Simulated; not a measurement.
# I2Zn2O8H2, r2SCAN: a self-consistent calculation at fixed positions

Program: an electronic-structure code (development build), plane waves with its own PAW datasets. The cell is a known structure type with other elements put in, at an estimated volume, with no exact symmetry. It was generated, and needn't be a real material.

## Input

Lengths are in Å, energies in eV and positions fractional. Keys for the starting density, mixing and convergence are left out.

```yaml
crystal:
  lattice:
    - [4.68582155, 0.05071188, -0.15743352]
    - [2.28197421, -5.65207015, 0.02557948]
    - [0.21521977, 0.11751875, -6.36031223]
  atoms:
    - { symbol: I, position: [0.76006, 0.385929, 0.642594] }
    - { symbol: I, position: [0.156891, 0.600633, 0.151708] }
    - { symbol: Zn, position: [0.491131, 0.00281, 0.888498] }
    - { symbol: Zn, position: [0.468668, 0.000691, 0.394415] }
    - { symbol: O, position: [0.693416, 0.10819, 0.637987] }
    - { symbol: O, position: [0.817205, 0.8843, 0.136677] }
    - { symbol: O, position: [0.03539, 0.305621, 0.442012] }
    - { symbol: O, position: [0.362579, 0.694057, 0.921251] }
    - { symbol: O, position: [0.574882, 0.32317, 0.434101] }
    - { symbol: O, position: [0.883227, 0.690516, 0.925736] }
    - { symbol: O, position: [0.220575, 0.163627, 0.157652] }
    - { symbol: O, position: [0.367512, 0.828115, 0.647385] }
    - { symbol: H, position: [0.045457, 0.320571, 0.138277] }
    - { symbol: H, position: [0.39012, 0.657293, 0.62706] }
kpoints:
  mp_grid: { grid: [4, 3, 3], shift: [0.0, 0.5, 0.5] }
magnetization:
  spin_polarized: false
scf:
  occupations: { method: fermi_dirac }
  lower_state_search: "off"
hamiltonian:
  pseudopotentials: { kind: paw }
  xc: r2scan
basis:
  ecutwfc: 500
```

## Result

- Free energy: -26262.3927 eV per cell, -1875.8852 eV per atom (its zero depends on the PAW datasets)
- Energy extrapolated to zero smearing: -26262.3121 eV per cell
- Valence electrons: 108
- k-points at the start of the run: 19
- Spin: not polarised

Electrons near each atom are the smooth valence density's integral over a sphere (radii in Å: I 1.40, Zn 1.40, O 0.95, H 0.66). The spheres may overlap, only waves up to 11 Å⁻¹ are summed, and the values aren't ionic charges.

| Atom | Electrons |
|---|---|
| I 1 | 16.68 |
| I 2 | 15.68 |
| Zn 3 | 11.42 |
| Zn 4 | 11.36 |
| O 5 | 5.82 |
| O 6 | 5.71 |
| O 7 | 5.94 |
| O 8 | 5.70 |
| O 9 | 5.87 |
| O 10 | 5.67 |
| O 11 | 5.82 |
| O 12 | 5.80 |
| H 13 | 0.97 |
| H 14 | 1.00 |

Long-wave Fourier components of the smooth valence density, as its integral over the cell times exp(-iG·r), in electrons:

| h k l | d, Å | Re | Im |
|---|---|---|---|
| 0 0 1 | 6.346 | -1.67 | 0.47 |
| 0 1 0 | 5.674 | 3.99 | -0.66 |
| 1 0 0 | 4.354 | -12.8 | 0.15 |
| 0 1 -1 | 4.307 | -0.69 | 24.3 |
| 1 1 0 | 4.295 | -11.2 | 0.35 |
| 0 1 1 | 4.157 | 1.18 | 25.8 |
| 1 0 1 | 3.725 | -9.11 | -25.4 |
| 1 1 1 | 3.638 | 5.06 | 27.3 |
| 1 1 -1 | 3.480 | -25.6 | 3.93 |
| 1 0 -1 | 3.470 | 25.9 | -1.39 |
| 0 0 2 | 3.173 | 5.01 | -7.83 |
| 1 -1 0 | 2.970 | -33.8 | -1.51 |
| 1 2 0 | 2.913 | -34.1 | -1.75 |
| 0 2 0 | 2.837 | 4.77 | 0.23 |

This state isn't known to be the ground state.
